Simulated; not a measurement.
# NiSr11S12, r2SCAN: a self-consistent calculation at fixed positions

Program: an electronic-structure code (development build), plane waves with its own PAW datasets. The cell is a crystal's, with a point defect. It was generated, and needn't be a real material.

## Input

Lengths are in Å, energies in eV and positions fractional. Keys for the starting density, mixing and convergence are left out.

```yaml
crystal:
  lattice:
    - [0.0, 6.0447228, 6.0447228]
    - [6.0447228, 0.0, 6.0447228]
    - [9.0670842, 9.0670842, 0.0]
  atoms:
    - { symbol: Ni, position: [0.0, 0.0, 0.0], spin: 3.0 }
    - { symbol: Sr, position: [0.0, 0.0, 0.333333333] }
    - { symbol: Sr, position: [0.0, 0.0, 0.666666667] }
    - { symbol: Sr, position: [0.0, 0.5, 0.0] }
    - { symbol: Sr, position: [0.0, 0.5, 0.333333333] }
    - { symbol: Sr, position: [0.0, 0.5, 0.666666667] }
    - { symbol: Sr, position: [0.5, 0.0, 0.0] }
    - { symbol: Sr, position: [0.5, 0.0, 0.333333333] }
    - { symbol: Sr, position: [0.5, 0.0, 0.666666667] }
    - { symbol: Sr, position: [0.5, 0.5, 0.0] }
    - { symbol: Sr, position: [0.5, 0.5, 0.333333333] }
    - { symbol: Sr, position: [0.5, 0.5, 0.666666667] }
    - { symbol: S, position: [0.25, 0.25, 0.166666667] }
    - { symbol: S, position: [0.25, 0.25, 0.5] }
    - { symbol: S, position: [0.250368268, 0.250368268, 0.833087821] }
    - { symbol: S, position: [0.250368268, 0.749631732, 0.166912179] }
    - { symbol: S, position: [0.25, 0.75, 0.5] }
    - { symbol: S, position: [0.250368268, 0.749631732, 0.833087821] }
    - { symbol: S, position: [0.749631732, 0.250368268, 0.166912179] }
    - { symbol: S, position: [0.75, 0.25, 0.5] }
    - { symbol: S, position: [0.749631732, 0.250368268, 0.833087821] }
    - { symbol: S, position: [0.749631732, 0.749631732, 0.166912179] }
    - { symbol: S, position: [0.75, 0.75, 0.5] }
    - { symbol: S, position: [0.75, 0.75, 0.833333333] }
kpoints:
  mp_grid: { grid: [3, 3, 2], shift: [0.0, 0.0, 0.0] }
magnetization:
  spin_polarized: true
scf:
  occupations: { method: fermi_dirac }
hamiltonian:
  pseudopotentials: { kind: paw }
  xc: r2scan
basis:
  ecutwfc: 500
total_charge: 1
```

## Result

- Free energy: -55879.1680 eV per cell, -2328.2987 eV per atom (its zero depends on the PAW datasets)
- Energy extrapolated to zero smearing: -55879.0351 eV per cell
- Valence electrons: 199
- k-points at the start of the run: 8
- Spin: collinear
- Total spin moment of the cell: about 2.0 μB

Electrons near each atom are the smooth valence density's integral over a sphere (radii in Å: Ni 1.38, Sr 1.40, S 1.32). The spheres may overlap, only waves up to 11 Å⁻¹ are summed, and the values aren't ionic charges. The spin moments are the program's own, from other spheres that don't overlap.

| Atom | Electrons | Spin moment, μB |
|---|---|---|
| Ni 1 | 16.49 | 1.59 |
| Sr 2 | 8.00 | 0.00 |
| Sr 3 | 8.00 | 0.00 |
| Sr 4 | 8.00 | 0.00 |
| Sr 5 | 8.01 | 0.00 |
| Sr 6 | 8.01 | 0.00 |
| Sr 7 | 8.00 | 0.00 |
| Sr 8 | 8.01 | 0.00 |
| Sr 9 | 8.01 | 0.00 |
| Sr 10 | 8.01 | 0.00 |
| Sr 11 | 8.01 | 0.01 |
| Sr 12 | 8.01 | 0.01 |
| S 13 | 5.35 | 0.00 |
| S 14 | 5.36 | 0.00 |
| S 15 | 5.29 | 0.06 |
| S 16 | 5.29 | 0.06 |
| S 17 | 5.35 | 0.00 |
| S 18 | 5.29 | 0.06 |
| S 19 | 5.29 | 0.06 |
| S 20 | 5.35 | 0.00 |
| S 21 | 5.29 | 0.06 |
| S 22 | 5.29 | 0.06 |
| S 23 | 5.36 | 0.00 |
| S 24 | 5.35 | 0.00 |

Long-wave Fourier components of the smooth valence density, as its integral over the cell times exp(-iG·r), in electrons:

| h k l | d, Å | Re | Im |
|---|---|---|---|
| 0 0 1 | 10.470 | 8.23 | 0.00 |
| 1 1 1 | 7.403 | 8.42 | 0.00 |
| 1 0 0 | 6.980 | 8.46 | 0.00 |
| 1 0 1 | 6.980 | 8.45 | 0.00 |
| 0 1 0 | 6.980 | 8.46 | 0.00 |
| 0 1 1 | 6.980 | 8.45 | 0.00 |
| 1 1 0 | 6.045 | 8.53 | 0.00 |
| 1 1 2 | 6.045 | 8.58 | 0.00 |
| 0 0 2 | 5.235 | 8.70 | 0.00 |
| 0 1 2 | 5.079 | 8.66 | 0.00 |
| 1 0 2 | 5.079 | 8.66 | 0.00 |
| 1 0 -1 | 5.079 | 8.71 | 0.00 |
| 0 1 -1 | 5.079 | 8.71 | 0.00 |
| 1 1 -1 | 4.274 | 8.79 | 0.00 |

This state isn't known to be the ground state.
